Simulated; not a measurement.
# RhF3, PBE: a self-consistent calculation at fixed positions

Program: an electronic-structure code (development build), plane waves with its own PAW datasets. The cell is a known structure type with other elements put in, at an estimated volume. It was generated, and needn't be a real material.

## Input

Lengths are in Å, energies in eV and positions fractional. Keys for the starting density, mixing and convergence are left out.

```yaml
crystal:
  lattice:
    - [3.87949541, 0.0, 0.0]
    - [0.0, 3.87949541, 0.0]
    - [0.0, 0.0, 3.87949541]
  atoms:
    - { symbol: Rh, position: [0.0, 0.0, 0.0], spin: 4.0 }
    - { symbol: F, position: [0.5, 0.0, 0.0] }
    - { symbol: F, position: [0.0, 0.5, 0.0] }
    - { symbol: F, position: [0.0, 0.0, 0.5] }
kpoints:
  mp_grid: { grid: [5, 5, 5], shift: [0.5, 0.5, 0.5] }
magnetization:
  spin_polarized: true
scf:
  occupations: { method: fermi_dirac }
hamiltonian:
  pseudopotentials: { kind: paw }
  xc: pbe
basis:
  ecutwfc: 420
```

## Result

- Free energy: -8824.8830 eV per cell, -2206.2208 eV per atom (its zero depends on the PAW datasets)
- Energy extrapolated to zero smearing: -8824.8379 eV per cell
- Valence electrons: 38
- k-points at the start of the run: 10
- Spin: collinear
- Total spin moment of the cell: about -0.7 μB

Electrons near each atom are the smooth valence density's integral over a sphere (radii in Å: Rh 1.40, F 0.96). The spheres may overlap, only waves up to 11 Å⁻¹ are summed, and the values aren't ionic charges. The spin moments are the program's own, from other spheres that don't overlap.

| Atom | Electrons | Spin moment, μB |
|---|---|---|
| Rh 1 | 16.81 | -0.45 |
| F 2 | 6.76 | -0.03 |
| F 3 | 6.76 | -0.03 |
| F 4 | 6.76 | -0.03 |

Long-wave Fourier components of the smooth valence density, as the integral over the cell of the density times exp(-iG·r), in electrons:

| h k l | d, Å | Re | Im |
|---|---|---|---|
| 0 0 1 | 3.880 | 18.4 | 0.00 |
| 0 1 0 | 3.880 | 18.4 | 0.00 |
| 1 0 0 | 3.880 | 18.4 | 0.00 |
| 0 1 1 | 2.743 | 4.54 | 0.00 |
| 0 1 -1 | 2.743 | 4.54 | 0.00 |
| 1 0 1 | 2.743 | 4.54 | 0.00 |
| 1 0 -1 | 2.743 | 4.54 | 0.00 |
| 1 1 0 | 2.743 | 4.54 | 0.00 |
| 1 -1 0 | 2.743 | 4.54 | 0.00 |
| 1 1 1 | 2.240 | -5.42 | 0.00 |
| 1 1 -1 | 2.240 | -5.42 | 0.00 |
| 1 -1 1 | 2.240 | -5.42 | 0.00 |
| 1 -1 -1 | 2.240 | -5.42 | 0.00 |
| 0 0 2 | 1.940 | 17.9 | 0.00 |

This state isn't known to be the ground state.
